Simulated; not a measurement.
# NaO2Cu, HSE06: a self-consistent calculation at fixed positions

Program: an electronic-structure code (development build), plane waves with its own PAW datasets. The cell matches entry 1529687 of the Crystallography Open Database, at 1.047 times its volume per atom.

## Input

Lengths are in Å, energies in eV and positions fractional. Keys for the starting density, mixing and convergence are left out.

```yaml
crystal:
  lattice:
    - [3.22425736, 1.39474818, 0.0]
    - [3.22425736, -1.39474818, 0.0]
    - [3.16965333, 0.0, -5.32411639]
  atoms:
    - { symbol: Na, position: [0.5, 0.5, 0.5] }
    - { symbol: O, position: [0.3334, 0.3334, 0.2227] }
    - { symbol: O, position: [0.6666, 0.6666, 0.7773] }
    - { symbol: Cu, position: [0.0, 0.0, 0.0], spin: 1.0 }
kpoints:
  mp_grid: { grid: [4, 4, 2], shift: [0, 0, 0] }
magnetization:
  spin_polarized: true
scf:
  occupations: { method: fermi_dirac }
hamiltonian:
  pseudopotentials: { kind: paw }
  xc: hse06
basis:
  ecutwfc: 420
```

## Result

The hybrid ran on the mesh above. Its free energy and density were then corrected to a 7×7×4 mesh, by adding the change that a PBE run showed between the two meshes.

- Free energy: -9243.8025 eV per cell, -2310.9506 eV per atom (its zero depends on the PAW datasets)
- Valence electrons: 40
- k-points at the start of the run: 14
- Spin: collinear, with every site's spin moment under 0.01 μB

Electrons near each atom are the smooth valence density's integral over a sphere (radii in Å: Na 1.40, O 0.95, Cu 1.40). The spheres may overlap, only waves up to 11 Å⁻¹ are summed, and the values aren't ionic charges.

| Atom | Electrons |
|---|---|
| Na 1 | 8.40 |
| O 2 | 5.65 |
| O 3 | 5.65 |
| Cu 4 | 19.51 |

Long-wave Fourier components of the smooth valence density, as its integral over the cell times exp(-iG·r), in electrons:

| h k l | d, Å | Re | Im |
|---|---|---|---|
| 0 0 1 | 5.324 | 11.1 | 0.00 |
| 1 1 1 | 3.224 | 15.1 | 0.00 |
| 1 1 0 | 2.771 | 16.0 | 0.00 |
| 1 1 2 | 2.745 | 26.5 | 0.00 |
| 0 0 2 | 2.662 | 12.1 | 0.00 |
| 0 1 0 | 2.492 | 3.08 | 0.00 |
| 1 0 0 | 2.492 | 3.08 | 0.00 |
| 1 0 1 | 2.487 | 11.9 | 0.00 |
| 0 1 1 | 2.487 | 11.9 | 0.00 |
| 0 1 -1 | 2.080 | 22.2 | 0.00 |
| 1 0 -1 | 2.080 | 22.2 | 0.00 |
| 1 0 2 | 2.072 | 7.34 | 0.00 |
| 0 1 2 | 2.072 | 7.34 | 0.00 |
| 1 1 -1 | 2.063 | 0.32 | 0.00 |

This state isn't known to be the ground state.
